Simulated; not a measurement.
# K2O2H, r2SCAN: a self-consistent calculation at fixed positions

Program: an electronic-structure code (development build), plane waves with its own PAW datasets. The cell is a known structure type with other elements put in, at an estimated volume. It was generated, and needn't be a real material.

## Input

Lengths are in Å, energies in eV and positions fractional. Keys for the starting density, mixing and convergence are left out.

```yaml
crystal:
  lattice:
    - [0.0, 3.562777, 0.0]
    - [3.562777, 0.0, 0.0]
    - [1.781388, 1.781388, -6.938039]
  atoms:
    - { symbol: K, position: [0.325, 0.325, 0.35] }
    - { symbol: K, position: [0.675, 0.675, 0.65] }
    - { symbol: O, position: [0.147, 0.147, 0.706] }
    - { symbol: O, position: [0.853, 0.853, 0.294] }
    - { symbol: H, position: [0.0, 0.0, 0.0] }
kpoints:
  mp_grid: { grid: [5, 5, 3], shift: [0.0, 0.0, 0.0] }
magnetization:
  spin_polarized: false
scf:
  occupations: { method: fermi_dirac }
  lower_state_search: "off"
hamiltonian:
  pseudopotentials: { kind: paw }
  xc: r2scan
basis:
  ecutwfc: 500
```

## Result

- Free energy: -4233.5733 eV per cell, -846.7147 eV per atom (its zero depends on the PAW datasets)
- Energy extrapolated to zero smearing: -4233.4711 eV per cell
- Valence electrons: 31
- k-points at the start of the run: 24
- Spin: not polarised

Electrons near each atom are the smooth valence density's integral over a sphere (radii in Å: K 1.40, O 0.95, H 0.66). The spheres may overlap, only waves up to 11 Å⁻¹ are summed, and the values aren't ionic charges.

| Atom | Electrons |
|---|---|
| K 1 | 7.97 |
| K 2 | 7.97 |
| O 3 | 5.44 |
| O 4 | 5.44 |
| H 5 | 0.36 |

Long-wave Fourier components of the smooth valence density, as its integral over the cell times exp(-iG·r), in electrons:

| h k l | d, Å | Re | Im |
|---|---|---|---|
| 0 0 1 | 6.938 | -11.5 | 0.00 |
| 0 0 2 | 3.469 | -11.4 | 0.00 |
| 0 1 0 | 3.451 | 1.35 | 0.00 |
| 0 1 1 | 3.451 | 1.35 | 0.00 |
| 1 0 0 | 3.451 | 1.35 | 0.00 |
| 1 0 1 | 3.451 | 1.35 | 0.00 |
| 0 1 2 | 2.822 | 1.92 | 0.00 |
| 0 1 -1 | 2.822 | 1.92 | 0.00 |
| 1 0 2 | 2.822 | 1.92 | 0.00 |
| 1 0 -1 | 2.822 | 1.92 | 0.00 |
| 1 1 1 | 2.519 | 16.6 | 0.00 |
| 1 -1 0 | 2.519 | 16.6 | 0.00 |
| 1 1 0 | 2.368 | -6.24 | 0.00 |
| 1 1 2 | 2.368 | -6.24 | 0.00 |

This state isn't known to be the ground state.
